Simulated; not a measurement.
# C4La2Si4, r2SCAN: a self-consistent calculation at fixed positions

Program: an electronic-structure code (development build), plane waves with its own PAW datasets. The cell is a known structure type with other elements put in, at an estimated volume. It was generated, and needn't be a real material.

## Input

Lengths are in Å, energies in eV and positions fractional. Keys for the starting density, mixing and convergence are left out.

```yaml
crystal:
  lattice:
    - [4.139848, 0.0, 0.0]
    - [0.0, 4.139848, 0.0]
    - [0.0, 0.0, 8.583106]
  atoms:
    - { symbol: C, position: [0.173, 0.5, 0.25] }
    - { symbol: C, position: [0.5, 0.827, 0.75] }
    - { symbol: C, position: [0.827, 0.5, 0.25] }
    - { symbol: C, position: [0.5, 0.173, 0.75] }
    - { symbol: La, position: [0.0, 0.0, 0.0] }
    - { symbol: La, position: [0.0, 0.0, 0.5] }
    - { symbol: Si, position: [0.5, 0.226, 0.25] }
    - { symbol: Si, position: [0.226, 0.5, 0.75] }
    - { symbol: Si, position: [0.5, 0.774, 0.25] }
    - { symbol: Si, position: [0.774, 0.5, 0.75] }
kpoints:
  mp_grid: { grid: [4, 4, 2], shift: [0.5, 0.5, 0.5] }
magnetization:
  spin_polarized: false
scf:
  occupations: { method: cold, width: 0.0102 }
  lower_state_search: "off"
hamiltonian:
  pseudopotentials: { kind: paw }
  xc: r2scan
basis:
  ecutwfc: 500
```

## Result

- Free energy: -16087.4388 eV per cell, -1608.7439 eV per atom (its zero depends on the PAW datasets)
- Energy extrapolated to zero smearing: -16087.4388 eV per cell
- Valence electrons: 54
- k-points at the start of the run: 3
- Spin: not polarised

Electrons near each atom are the smooth valence density's integral over a sphere (radii in Å: C 1.06, La 1.40, Si 1.40). The spheres may overlap, only waves up to 11 Å⁻¹ are summed, and the values aren't ionic charges.

| Atom | Electrons |
|---|---|
| C 1 | 4.44 |
| C 2 | 4.44 |
| C 3 | 4.44 |
| C 4 | 4.44 |
| La 5 | 8.26 |
| La 6 | 8.26 |
| Si 7 | 5.12 |
| Si 8 | 5.12 |
| Si 9 | 5.12 |
| Si 10 | 5.12 |

Long-wave Fourier components of the smooth valence density, as its integral over the cell times exp(-iG·r), in electrons:

| h k l | d, Å | Re | Im |
|---|---|---|---|
| 0 0 2 | 4.292 | -8.50 | 0.00 |
| 0 1 0 | 4.140 | 5.54 | 0.00 |
| 1 0 0 | 4.140 | 5.54 | 0.00 |
| 0 1 1 | 3.729 | 0.00 | 4.03 |
| 0 1 -1 | 3.729 | 0.00 | -4.03 |
| 1 0 1 | 3.729 | 0.00 | -4.03 |
| 1 0 -1 | 3.729 | 0.00 | 4.03 |
| 0 1 2 | 2.979 | 12.3 | 0.00 |
| 0 1 -2 | 2.979 | 12.3 | 0.00 |
| 1 0 2 | 2.979 | 12.3 | 0.00 |
| 1 0 -2 | 2.979 | 12.3 | 0.00 |
| 1 1 0 | 2.927 | 2.40 | 0.00 |
| 1 -1 0 | 2.927 | 2.40 | 0.00 |
| 1 1 2 | 2.418 | 8.87 | 0.00 |

This state isn't known to be the ground state.
